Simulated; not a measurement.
# Hg4Cl4, r2SCAN: a self-consistent calculation at fixed positions

Program: an electronic-structure code (development build), plane waves with its own PAW datasets. The cell is a known structure type with other elements put in, then strained and with its atoms displaced. It was generated, and needn't be a real material.

## Input

Lengths are in Å, energies in eV and positions fractional. Keys for the starting density, mixing and convergence are left out.

```yaml
crystal:
  lattice:
    - [-3.502055, 3.537157, 4.6223]
    - [3.399937, -3.44841, 4.479131]
    - [3.536707, 3.483063, -4.55573]
  atoms:
    - { symbol: Hg, position: [0.998822, 0.00011, 0.984717] }
    - { symbol: Hg, position: [0.017521, 0.487882, 0.99661] }
    - { symbol: Hg, position: [0.504733, 0.991105, 0.501329] }
    - { symbol: Hg, position: [0.001457, 0.995543, 0.506091] }
    - { symbol: Cl, position: [0.451741, 0.168489, 0.247934] }
    - { symbol: Cl, position: [0.194016, 0.444661, 0.773968] }
    - { symbol: Cl, position: [0.55961, 0.829036, 0.750608] }
    - { symbol: Cl, position: [0.814384, 0.538124, 0.245423] }
kpoints:
  mp_grid: { grid: [3, 4, 4], shift: [0.0, 0.5, 0.5] }
magnetization:
  spin_polarized: false
scf:
  occupations: { method: fermi_dirac }
  lower_state_search: "off"
hamiltonian:
  pseudopotentials: { kind: paw }
  xc: r2scan
basis:
  ecutwfc: 500
```

## Result

- Free energy: -59645.3987 eV per cell, -7455.6748 eV per atom (its zero depends on the PAW datasets)
- Energy extrapolated to zero smearing: -59645.3420 eV per cell
- Valence electrons: 108
- k-points at the start of the run: 24
- Spin: not polarised

Electrons near each atom are the smooth valence density's integral over a sphere (radii in Å: Hg 1.40, Cl 1.28). The spheres may overlap, only waves up to 11 Å⁻¹ are summed, and the values aren't ionic charges.

| Atom | Electrons |
|---|---|
| Hg 1 | 18.58 |
| Hg 2 | 18.61 |
| Hg 3 | 18.60 |
| Hg 4 | 18.56 |
| Cl 5 | 6.23 |
| Cl 6 | 6.33 |
| Cl 7 | 6.30 |
| Cl 8 | 6.20 |

Long-wave Fourier components of the smooth valence density, as the integral over the cell of the density times exp(-iG·r), in electrons:

| h k l | d, Å | Re | Im |
|---|---|---|---|
| 1 0 0 | 5.610 | 27.7 | -1.11 |
| 1 0 -1 | 5.576 | 27.4 | -5.12 |
| 0 1 -1 | 5.506 | -28.1 | -5.31 |
| 0 1 0 | 5.457 | 28.7 | -0.43 |
| 0 0 1 | 4.959 | 1.04 | 2.59 |
| 1 -1 0 | 4.908 | -2.23 | 4.07 |
| 1 1 -1 | 4.549 | 0.52 | -0.08 |
| 1 -1 1 | 3.510 | -16.7 | 5.03 |
| 1 -1 -1 | 3.467 | 16.8 | -0.02 |
| 2 0 -1 | 3.386 | -11.4 | -3.65 |
| 1 1 -2 | 3.356 | 11.8 | -0.09 |
| 1 1 0 | 3.348 | -10.7 | 0.45 |
| 0 2 -1 | 3.289 | 11.4 | -1.54 |
| 1 0 1 | 2.979 | 28.9 | -0.19 |

This state isn't known to be the ground state.
